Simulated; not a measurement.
# NaCrSe2, a composed functional: a self-consistent calculation at fixed positions

Program: an electronic-structure code (development build), plane waves with its own PAW datasets. The cell is strained, with displaced atoms. It was generated, and needn't be a real material.

## Input

Lengths are in Å, energies in eV and positions fractional. Keys for the starting density, mixing and convergence are left out.

```yaml
crystal:
  lattice:
    - [1.894525, 3.318255, 0.001462]
    - [-1.820883, 3.275738, -0.053698]
    - [0.075148, -2.252505, 6.877383]
  atoms:
    - { symbol: Na, position: [0.439942, 0.500892, 0.492948] }
    - { symbol: Cr, position: [0.035114, 0.984763, 0.012222] }
    - { symbol: Se, position: [0.234036, 0.27224, 0.803051] }
    - { symbol: Se, position: [0.739778, 0.70961, 0.199497] }
kpoints:
  mp_grid: { grid: [6, 6, 3], shift: [0.5, 0.0, 0.5] }
magnetization:
  spin_polarized: false
scf:
  occupations: { method: gaussian, width: 0.0774 }
  lower_state_search: "off"
hamiltonian:
  pseudopotentials: { kind: paw }
  xc:
    exchange: { pbe: { weight: 1.0, kappa: 0.624, mu: 0.1313 } }
    correlation: { pbe: { weight: 1.0, beta: 0.071 } }
basis:
  ecutwfc: 420
```

## Result

- Free energy: -15661.3392 eV per cell, -3915.3348 eV per atom (its zero depends on the PAW datasets)
- Energy extrapolated to zero smearing: -15661.3240 eV per cell
- Valence electrons: 55
- k-points at the start of the run: 54
- Spin: not polarised

Electrons near each atom are the smooth valence density's integral over a sphere (radii in Å: Na 1.40, Cr 1.40, Se 1.40). The spheres may overlap, only waves up to 11 Å⁻¹ are summed, and the values aren't ionic charges.

| Atom | Electrons |
|---|---|
| Na 1 | 8.27 |
| Cr 2 | 13.29 |
| Se 3 | 15.04 |
| Se 4 | 15.12 |

Long-wave Fourier components of the smooth valence density, as the integral over the cell of the density times exp(-iG·r), in electrons:

| h k l | d, Å | Re | Im |
|---|---|---|---|
| 0 0 1 | 6.857 | 13.9 | -1.41 |
| 0 0 2 | 3.429 | -1.89 | -0.62 |
| 1 1 -1 | 3.263 | 0.04 | -3.20 |
| 1 0 0 | 3.236 | 3.64 | -4.66 |
| 0 1 0 | 3.150 | -1.54 | 0.72 |
| 1 1 0 | 3.124 | -5.98 | -1.82 |
| 1 0 -1 | 3.098 | -5.06 | -1.07 |
| 0 1 -1 | 3.089 | -5.87 | -0.12 |
| 1 1 -2 | 2.796 | 33.3 | 4.89 |
| 1 0 1 | 2.781 | 33.9 | 1.46 |
| 0 1 1 | 2.679 | 32.2 | 1.26 |
| 0 1 -2 | 2.570 | -6.57 | 2.03 |
| 1 1 1 | 2.552 | -6.78 | -5.41 |
| 1 0 -2 | 2.537 | -9.54 | -3.52 |

This state isn't known to be the ground state. Spin polarisation was switched off, and a magnetic state may lie much lower.
